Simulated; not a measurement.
# Y2Ge4Al3Be, PBE: a self-consistent calculation at fixed positions

Program: an electronic-structure code (development build), plane waves with its own PAW datasets. The cell is a crystal's, with a point defect. It was generated, and needn't be a real material.

## Input

Lengths are in Å, energies in eV and positions fractional. Keys for the starting density, mixing and convergence are left out.

```yaml
crystal:
  lattice:
    - [6.242552, 3.280998, -0.056551]
    - [-2.288884, 3.641323, -0.037435]
    - [4.250491, -0.257817, 6.783239]
  atoms:
    - { symbol: "Y", position: [0.014378, 0.020973, 0.016982] }
    - { symbol: "Y", position: [0.503054, 0.519843, 0.979537] }
    - { symbol: Ge, position: [0.037939, 0.658043, 0.281742] }
    - { symbol: Ge, position: [0.551883, 0.123304, 0.238818] }
    - { symbol: Ge, position: [0.492607, 0.846257, 0.711936] }
    - { symbol: Ge, position: [0.945443, 0.322558, 0.739145] }
    - { symbol: Al, position: [0.34966, 0.278418, 0.644801] }
    - { symbol: Be, position: [0.839162, 0.759327, 0.656571] }
    - { symbol: Al, position: [0.160491, 0.182482, 0.353373] }
    - { symbol: Al, position: [0.612551, 0.654697, 0.352102] }
kpoints:
  mp_grid: { grid: [3, 5, 3], shift: [0.0, 0.0, 0.0] }
magnetization:
  spin_polarized: false
scf:
  occupations: { method: fermi_dirac }
  lower_state_search: "off"
hamiltonian:
  pseudopotentials: { kind: paw }
  xc: pbe
basis:
  ecutwfc: 420
```

## Result

- Free energy: -26585.3511 eV per cell, -2658.5351 eV per atom (its zero depends on the PAW datasets)
- Energy extrapolated to zero smearing: -26585.3088 eV per cell
- Valence electrons: 89
- k-points at the start of the run: 23
- Spin: not polarised

Electrons near each atom are the smooth valence density's integral over a sphere (radii in Å: Y 1.40, Ge 1.40, Al 1.40, Be 1.31). The spheres may overlap, only waves up to 11 Å⁻¹ are summed, and the values aren't ionic charges.

| Atom | Electrons |
|---|---|
| Y 1 | 8.83 |
| Y 2 | 8.89 |
| Ge 3 | 13.16 |
| Ge 4 | 13.33 |
| Ge 5 | 13.25 |
| Ge 6 | 13.07 |
| Al 7 | 2.13 |
| Be 8 | 1.70 |
| Al 9 | 2.22 |
| Al 10 | 2.23 |

Long-wave Fourier components of the smooth valence density, as its integral over the cell times exp(-iG·r), in electrons:

| h k l | d, Å | Re | Im |
|---|---|---|---|
| 0 0 1 | 6.791 | 7.87 | -0.35 |
| 1 0 0 | 6.287 | -1.30 | 3.33 |
| 1 0 1 | 6.202 | -3.30 | -1.83 |
| 0 1 -1 | 4.111 | -1.51 | -1.38 |
| 0 1 0 | 4.067 | 2.95 | 0.38 |
| 1 0 -1 | 3.836 | 1.74 | 2.25 |
| 1 -1 1 | 3.793 | -13.4 | 3.15 |
| 1 0 2 | 3.778 | 1.73 | 1.28 |
| 1 1 0 | 3.541 | -4.79 | -2.85 |
| 2 0 1 | 3.515 | -13.1 | -0.79 |
| 0 0 2 | 3.396 | -28.8 | -3.32 |
| 1 -1 2 | 3.322 | 45.3 | 0.24 |
| 1 -1 0 | 3.302 | -16.2 | 4.35 |
| 1 1 -1 | 3.171 | -21.7 | -1.56 |

This state isn't known to be the ground state.
